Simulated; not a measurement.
# Ti4O6, HSE06: a self-consistent calculation at fixed positions

Program: an electronic-structure code (development build), plane waves with its own PAW datasets. The cell matches entry 1010582 of the Crystallography Open Database, at 1.000 times its volume per atom.

## Input

Lengths are in Å, energies in eV and positions fractional. Keys for the starting density, mixing and convergence are left out.

```yaml
crystal:
  lattice:
    - [5.42, 0.0, 0.0]
    - [2.96542, 4.53682, 0.0]
    - [2.96542, 1.6044, 4.24365]
  atoms:
    - { symbol: Ti, position: [0.1, 0.1, 0.1] }
    - { symbol: Ti, position: [0.4, 0.4, 0.4] }
    - { symbol: Ti, position: [0.9, 0.9, 0.9] }
    - { symbol: Ti, position: [0.6, 0.6, 0.6] }
    - { symbol: O, position: [0.7, 0.8, 0.25] }
    - { symbol: O, position: [0.25, 0.7, 0.8] }
    - { symbol: O, position: [0.8, 0.25, 0.7] }
    - { symbol: O, position: [0.3, 0.2, 0.75] }
    - { symbol: O, position: [0.75, 0.3, 0.2] }
    - { symbol: O, position: [0.2, 0.75, 0.3] }
kpoints:
  mp_grid: { grid: [3, 3, 3], shift: [0, 0, 0] }
magnetization:
  spin_polarized: false
scf:
  occupations: { method: fermi_dirac }
hamiltonian:
  pseudopotentials: { kind: paw }
  xc: hse06
basis:
  ecutwfc: 420
```

## Result

The hybrid ran on the mesh above. Its free energy and density were then corrected to a 4×4×4 mesh, by adding the change that a PBE run showed between the two meshes.

- Free energy: -13384.4199 eV per cell, -1338.4420 eV per atom (its zero depends on the PAW datasets)
- Valence electrons: 84
- k-points at the start of the run: 6
- Spin: not polarised

Electrons near each atom are the smooth valence density's integral over a sphere (radii in Å: Ti 1.40, O 0.95). The spheres may overlap, only waves up to 11 Å⁻¹ are summed, and the values aren't ionic charges.

| Atom | Electrons |
|---|---|
| Ti 1 | 15.61 |
| Ti 2 | 15.61 |
| Ti 3 | 15.61 |
| Ti 4 | 15.61 |
| O 5 | 6.43 |
| O 6 | 6.43 |
| O 7 | 6.43 |
| O 8 | 6.43 |
| O 9 | 6.43 |
| O 10 | 6.43 |

Long-wave Fourier components of the smooth valence density, as its integral over the cell times exp(-iG·r), in electrons:

| h k l | d, Å | Re | Im |
|---|---|---|---|
| 0 1 1 | 3.732 | 19.8 | 0.00 |
| 1 0 1 | 3.732 | 19.8 | 0.00 |
| 1 1 0 | 3.732 | 19.8 | 0.00 |
| 1 1 2 | 2.704 | -29.2 | 0.00 |
| 1 2 1 | 2.704 | -29.2 | 0.00 |
| 2 1 1 | 2.704 | -29.2 | 0.00 |
| 0 1 -1 | 2.579 | 17.2 | 0.00 |
| 1 0 -1 | 2.579 | 17.2 | 0.00 |
| 1 -1 0 | 2.579 | 17.2 | 0.00 |
| 2 2 2 | 2.264 | -40.3 | 0.00 |
| 0 2 1 | 2.241 | 8.70 | 0.00 |
| 1 0 2 | 2.241 | 8.70 | 0.00 |
| 0 1 2 | 2.241 | -8.70 | 0.00 |
| 1 2 0 | 2.241 | -8.70 | 0.00 |

This state isn't known to be the ground state.
